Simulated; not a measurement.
# TiCo2Sn, PBE: a self-consistent calculation at fixed positions

Program: an electronic-structure code (development build), plane waves with its own PAW datasets. The cell is a known structure type with other elements put in, at an estimated volume, with no exact symmetry. It was generated, and needn't be a real material.

## Input

Lengths are in Å, energies in eV and positions fractional. Keys for the starting density, mixing and convergence are left out.

```yaml
crystal:
  lattice:
    - [-0.059198, 2.971257, 2.968629]
    - [2.991367, -0.008278, 2.917709]
    - [2.991474, 2.920443, -0.008385]
  atoms:
    - { symbol: Ti, position: [0.509204, 0.524036, 0.482651] }
    - { symbol: Co, position: [0.738553, 0.731302, 0.756009], spin: 2.45, spin_axis: [-0.39168, -0.855, 0.33993] }
    - { symbol: Sn, position: [0.982708, 0.011597, 0.014076] }
    - { symbol: Co, position: [0.238885, 0.241436, 0.279395], spin: 2.45, spin_axis: [-0.48496, 0.83923, -0.24598] }
kpoints:
  mp_grid: { grid: [5, 5, 5], shift: [0.0, 0.0, 0.0] }
magnetization:
  noncollinear: true
  spin_orbit: false
scf:
  occupations: { method: fermi_dirac }
hamiltonian:
  pseudopotentials: { kind: paw }
  xc: pbe
basis:
  ecutwfc: 420
```

## Result

The moments were held by a constraint that the input above leaves out: spin_locking {"lock_directions": true}.

- Free energy: -18777.1906 eV per cell, -4694.2977 eV per atom (its zero depends on the PAW datasets)
- Energy extrapolated to zero smearing: -18777.1114 eV per cell
- Valence electrons: 60
- k-points at the start of the run: 63
- Spin: spinor wavefunctions, with every site's spin moment under 0.01 μB

Electrons near each atom are the smooth valence density's integral over a sphere (radii in Å: Ti 1.40, Co 1.39, Sn 1.40). The spheres may overlap, only waves up to 11 Å⁻¹ are summed, and the values aren't ionic charges.

| Atom | Electrons |
|---|---|
| Ti 1 | 11.28 |
| Co 2 | 17.11 |
| Sn 3 | 12.87 |
| Co 4 | 17.09 |

Long-wave Fourier components of the smooth valence density, as the integral over the cell of the density times exp(-iG·r), in electrons:

| h k l | d, Å | Re | Im |
|---|---|---|---|
| 1 0 0 | 3.494 | 0.97 | 1.48 |
| 0 0 1 | 3.415 | -0.95 | -1.47 |
| 0 1 0 | 3.415 | 0.22 | 0.49 |
| 1 1 1 | 3.403 | 3.91 | 0.46 |
| 0 1 1 | 3.020 | -9.81 | -1.00 |
| 1 0 1 | 2.949 | -9.77 | 1.56 |
| 1 1 0 | 2.947 | -9.69 | -5.17 |
| 1 -1 0 | 2.131 | 30.9 | 1.20 |
| 1 0 -1 | 2.130 | 30.4 | 3.89 |
| 2 1 1 | 2.099 | 30.2 | 1.82 |
| 1 1 2 | 2.090 | 30.0 | -2.01 |
| 1 2 1 | 2.089 | 29.8 | 0.64 |
| 0 1 -1 | 2.070 | 29.6 | 2.66 |
| 1 -1 -1 | 1.836 | -1.67 | 1.11 |
